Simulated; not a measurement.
# Be2Te2, PBE: a self-consistent calculation at fixed positions

Program: an electronic-structure code (development build), plane waves with its own PAW datasets. The cell is strained, with displaced atoms. It was generated, and needn't be a real material.

## Input

Lengths are in Å, energies in eV and positions fractional. Keys for the starting density, mixing and convergence are left out.

```yaml
crystal:
  lattice:
    - [-2.823029, -0.057876, 2.828028]
    - [2.719863, -0.054196, 2.724862]
    - [0.003681, 5.285928, -0.112072]
  atoms:
    - { symbol: Be, position: [0.997261, 0.986277, 0.011083] }
    - { symbol: Be, position: [0.522627, 0.469246, 0.477995] }
    - { symbol: Te, position: [0.979029, 0.51429, 0.248842] }
    - { symbol: Te, position: [0.481127, 0.991272, 0.745156] }
kpoints:
  mp_grid: { grid: [5, 5, 4], shift: [0.5, 0.5, 0.5] }
magnetization:
  spin_polarized: false
scf:
  occupations: { method: fermi_dirac }
  lower_state_search: "off"
hamiltonian:
  pseudopotentials: { kind: paw }
  xc: pbe
basis:
  ecutwfc: 420
```

## Result

- Free energy: -14146.3667 eV per cell, -3536.5917 eV per atom (its zero depends on the PAW datasets)
- Energy extrapolated to zero smearing: -14146.3666 eV per cell
- Valence electrons: 36
- k-points at the start of the run: 50
- Spin: not polarised

Electrons near each atom are the smooth valence density's integral over a sphere (radii in Å: Be 1.31, Te 1.40). The spheres may overlap, only waves up to 11 Å⁻¹ are summed, and the values aren't ionic charges.

| Atom | Electrons |
|---|---|
| Be 1 | 2.16 |
| Be 2 | 2.17 |
| Te 3 | 14.42 |
| Te 4 | 14.32 |

Long-wave Fourier components of the smooth valence density, as its integral over the cell times exp(-iG·r), in electrons:

| h k l | d, Å | Re | Im |
|---|---|---|---|
| 0 0 1 | 5.283 | -0.29 | -0.24 |
| 1 0 0 | 3.994 | -0.01 | 0.32 |
| 0 1 0 | 3.849 | 0.04 | 1.53 |
| 1 0 -1 | 3.233 | -0.73 | 19.9 |
| 0 1 -1 | 3.154 | 0.62 | -19.5 |
| 1 0 1 | 3.141 | 4.14 | -19.4 |
| 0 1 1 | 3.069 | 1.20 | 19.3 |
| 1 1 0 | 2.773 | -16.5 | -1.81 |
| 1 -1 0 | 2.770 | -16.4 | -2.64 |
| 0 0 2 | 2.641 | -15.9 | -0.61 |
| 1 1 -1 | 2.498 | -0.84 | 0.02 |
| 1 -1 -1 | 2.453 | 1.42 | 0.29 |
| 1 -1 1 | 2.453 | -1.03 | -0.14 |
| 1 1 1 | 2.415 | 1.15 | 0.14 |

This state isn't known to be the ground state.
